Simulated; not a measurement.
# CaF6Ti, a composed functional: a self-consistent calculation at fixed positions

Program: an electronic-structure code (development build), plane waves with its own PAW datasets. The cell is strained, with displaced atoms. It was generated, and needn't be a real material.

## Input

Lengths are in Å, energies in eV and positions fractional. Keys for the starting density, mixing and convergence are left out.

```yaml
crystal:
  lattice:
    - [2.8214, 1.565082, 4.62024]
    - [-2.913757, 1.602787, 4.663466]
    - [-2.834925, -4.837685, 0.058639]
  atoms:
    - { symbol: Ca, position: [0.955755, 0.530245, 0.471655] }
    - { symbol: F, position: [0.455908, 0.707186, 0.225034] }
    - { symbol: F, position: [0.949974, 0.241416, 0.672842] }
    - { symbol: F, position: [0.990677, 0.231595, 0.267581] }
    - { symbol: F, position: [0.543509, 0.262862, 0.782992] }
    - { symbol: F, position: [0.025209, 0.774374, 0.72964] }
    - { symbol: F, position: [0.052028, 0.791474, 0.27302] }
    - { symbol: Ti, position: [0.982718, 0.042753, 0.992619] }
kpoints:
  mp_grid: { grid: [5, 4, 4], shift: [0.0, 0.0, 0.0] }
magnetization:
  spin_polarized: false
scf:
  occupations: { method: fermi_dirac }
  lower_state_search: "off"
hamiltonian:
  pseudopotentials: { kind: paw }
  xc:
    exchange: { pbe: { weight: 1.0, kappa: 0.686, mu: 0.2731 } }
    correlation: pbe
basis:
  ecutwfc: 420
```

## Result

- Free energy: -9224.5871 eV per cell, -1153.0734 eV per atom (its zero depends on the PAW datasets)
- Energy extrapolated to zero smearing: -9224.5871 eV per cell
- Valence electrons: 64
- k-points at the start of the run: 42
- Spin: not polarised

Electrons near each atom are the smooth valence density's integral over a sphere (radii in Å: Ca 1.40, F 0.96, Ti 1.40). The spheres may overlap, only waves up to 11 Å⁻¹ are summed, and the values aren't ionic charges.

| Atom | Electrons |
|---|---|
| Ca 1 | 9.04 |
| F 2 | 6.74 |
| F 3 | 6.74 |
| F 4 | 6.74 |
| F 5 | 6.73 |
| F 6 | 6.71 |
| F 7 | 6.73 |
| Ti 8 | 11.91 |

Long-wave Fourier components of the smooth valence density, as its integral over the cell times exp(-iG·r), in electrons:

| h k l | d, Å | Re | Im |
|---|---|---|---|
| 0 1 0 | 4.688 | 2.92 | -1.30 |
| 1 1 0 | 4.653 | 16.1 | -2.38 |
| 0 0 1 | 4.608 | -1.45 | -1.61 |
| 1 0 -1 | 4.601 | -0.04 | -0.13 |
| 0 1 1 | 4.055 | 25.3 | -0.24 |
| 1 0 0 | 4.037 | 27.2 | 2.11 |
| 1 1 -1 | 3.958 | 26.6 | 1.61 |
| 1 -1 -1 | 2.867 | 0.88 | 4.23 |
| 1 2 0 | 2.863 | 1.80 | 0.95 |
| 1 1 1 | 2.855 | 0.36 | 1.15 |
| 0 1 -1 | 2.835 | 1.07 | -2.78 |
| 2 1 -1 | 2.817 | 3.41 | 0.69 |
| 1 0 -2 | 2.803 | 3.05 | 4.38 |
| 0 2 1 | 2.458 | 0.09 | -2.87 |

This state isn't known to be the ground state.
